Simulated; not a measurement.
# Na2Cl4, a composed functional: a self-consistent calculation at fixed positions

Program: an electronic-structure code (development build), plane waves with its own PAW datasets. The cell is a known structure type with other elements put in, at an estimated volume. It was generated, and needn't be a real material.

## Input

Lengths are in Å, energies in eV and positions fractional. Keys for the starting density, mixing and convergence are left out.

```yaml
crystal:
  lattice:
    - [6.221052, 0.0, 0.0]
    - [0.0, 6.897932, 0.0]
    - [0.0, 0.0, 3.632245]
  atoms:
    - { symbol: Na, position: [0.0, 0.0, 0.0] }
    - { symbol: Na, position: [0.5, 0.5, 0.5] }
    - { symbol: Cl, position: [0.278, 0.362, 0.0] }
    - { symbol: Cl, position: [0.722, 0.638, 0.0] }
    - { symbol: Cl, position: [0.778, 0.138, 0.5] }
    - { symbol: Cl, position: [0.222, 0.862, 0.5] }
kpoints:
  mp_grid: { grid: [3, 3, 5], shift: [0.0, 0.0, 0.5] }
magnetization:
  spin_polarized: false
scf:
  occupations: { method: fermi_dirac, width: 0.1364 }
  lower_state_search: "off"
hamiltonian:
  pseudopotentials: { kind: paw }
  xc:
    exchange: { pbe: { weight: 1.0, kappa: 0.908, mu: 0.1978 } }
    correlation: pbesol
basis:
  ecutwfc: 420
```

## Result

- Free energy: -7290.3244 eV per cell, -1215.0541 eV per atom (its zero depends on the PAW datasets)
- Energy extrapolated to zero smearing: -7290.0036 eV per cell
- Valence electrons: 46
- k-points at the start of the run: 12
- Spin: not polarised

Electrons near each atom are the smooth valence density's integral over a sphere (radii in Å: Na 1.40, Cl 1.28). The spheres may overlap, only waves up to 11 Å⁻¹ are summed, and the values aren't ionic charges.

| Atom | Electrons |
|---|---|
| Na 1 | 8.54 |
| Na 2 | 8.54 |
| Cl 3 | 6.08 |
| Cl 4 | 6.08 |
| Cl 5 | 6.08 |
| Cl 6 | 6.08 |

Long-wave Fourier components of the smooth valence density, as its integral over the cell times exp(-iG·r), in electrons:

| h k l | d, Å | Re | Im |
|---|---|---|---|
| 1 1 0 | 4.620 | 17.6 | 0.00 |
| 1 -1 0 | 4.620 | 17.6 | 0.00 |
| 0 2 0 | 3.449 | 11.4 | 0.00 |
| 0 1 1 | 3.214 | 3.77 | 0.00 |
| 0 1 -1 | 3.214 | 3.77 | 0.00 |
| 1 0 1 | 3.137 | 10.8 | 0.00 |
| 1 0 -1 | 3.137 | 10.8 | 0.00 |
| 2 0 0 | 3.111 | -0.19 | 0.00 |
| 1 2 0 | 3.016 | 13.7 | 0.00 |
| 1 -2 0 | 3.016 | -13.7 | 0.00 |
| 1 1 1 | 2.855 | -9.63 | 0.00 |
| 1 1 -1 | 2.855 | -9.63 | 0.00 |
| 1 -1 1 | 2.855 | 9.63 | 0.00 |
| 1 -1 -1 | 2.855 | 9.63 | 0.00 |

This state isn't known to be the ground state.
